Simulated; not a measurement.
# Pd2Ba2, PBE: a self-consistent calculation at fixed positions

Program: an electronic-structure code (development build), plane waves with its own PAW datasets. The cell is a known structure type with other elements put in, then strained and with its atoms displaced. It was generated, and needn't be a real material.

## Input

Lengths are in Å, energies in eV and positions fractional. Keys for the starting density, mixing and convergence are left out.

```yaml
crystal:
  lattice:
    - [2.749632, 4.510109, 0.035742]
    - [-2.372918, 4.292613, 0.017587]
    - [0.019457, 0.032999, 5.501132]
  atoms:
    - { symbol: Pd, position: [0.989652, 0.001098, 0.010769] }
    - { symbol: Pd, position: [0.003989, 0.033742, 0.549746] }
    - { symbol: Ba, position: [0.3445, 0.333412, 0.277317] }
    - { symbol: Ba, position: [0.65607, 0.678405, 0.711073] }
kpoints:
  mp_grid: { grid: [4, 4, 3], shift: [0.0, 0.5, 0.5] }
magnetization:
  spin_polarized: false
scf:
  occupations: { method: fermi_dirac, width: 0.0178 }
  lower_state_search: "off"
hamiltonian:
  pseudopotentials: { kind: paw }
  xc: pbe
basis:
  ecutwfc: 420
```

## Result

- Free energy: -25846.5966 eV per cell, -6461.6491 eV per atom (its zero depends on the PAW datasets)
- Energy extrapolated to zero smearing: -25846.5956 eV per cell
- Valence electrons: 56
- k-points at the start of the run: 24
- Spin: not polarised

Electrons near each atom are the smooth valence density's integral over a sphere (radii in Å: Pd 1.40, Ba 1.40). The spheres may overlap, only waves up to 11 Å⁻¹ are summed, and the values aren't ionic charges.

| Atom | Electrons |
|---|---|
| Pd 1 | 17.24 |
| Pd 2 | 17.33 |
| Ba 3 | 7.39 |
| Ba 4 | 7.43 |

Long-wave Fourier components of the smooth valence density, as the integral over the cell of the density times exp(-iG·r), in electrons:

| h k l | d, Å | Re | Im |
|---|---|---|---|
| 0 0 1 | 5.501 | -2.10 | 3.67 |
| 1 0 0 | 4.588 | 23.2 | 0.62 |
| 1 1 0 | 4.389 | 23.4 | -2.39 |
| 0 1 0 | 4.261 | 23.4 | -2.95 |
| 1 0 1 | 3.544 | -5.45 | 4.09 |
| 1 0 -1 | 3.503 | 8.54 | -2.27 |
| 1 1 1 | 3.450 | 10.1 | 6.60 |
| 1 1 -1 | 3.412 | -6.50 | 1.17 |
| 0 1 1 | 3.369 | -4.71 | 5.44 |
| 0 1 -1 | 3.368 | 7.95 | -1.07 |
| 0 0 2 | 2.750 | 14.2 | -8.18 |
| 2 1 0 | 2.638 | 25.4 | -1.62 |
| 1 -1 0 | 2.554 | 24.5 | 2.76 |
| 1 2 0 | 2.451 | 22.4 | -4.00 |

This state isn't known to be the ground state.
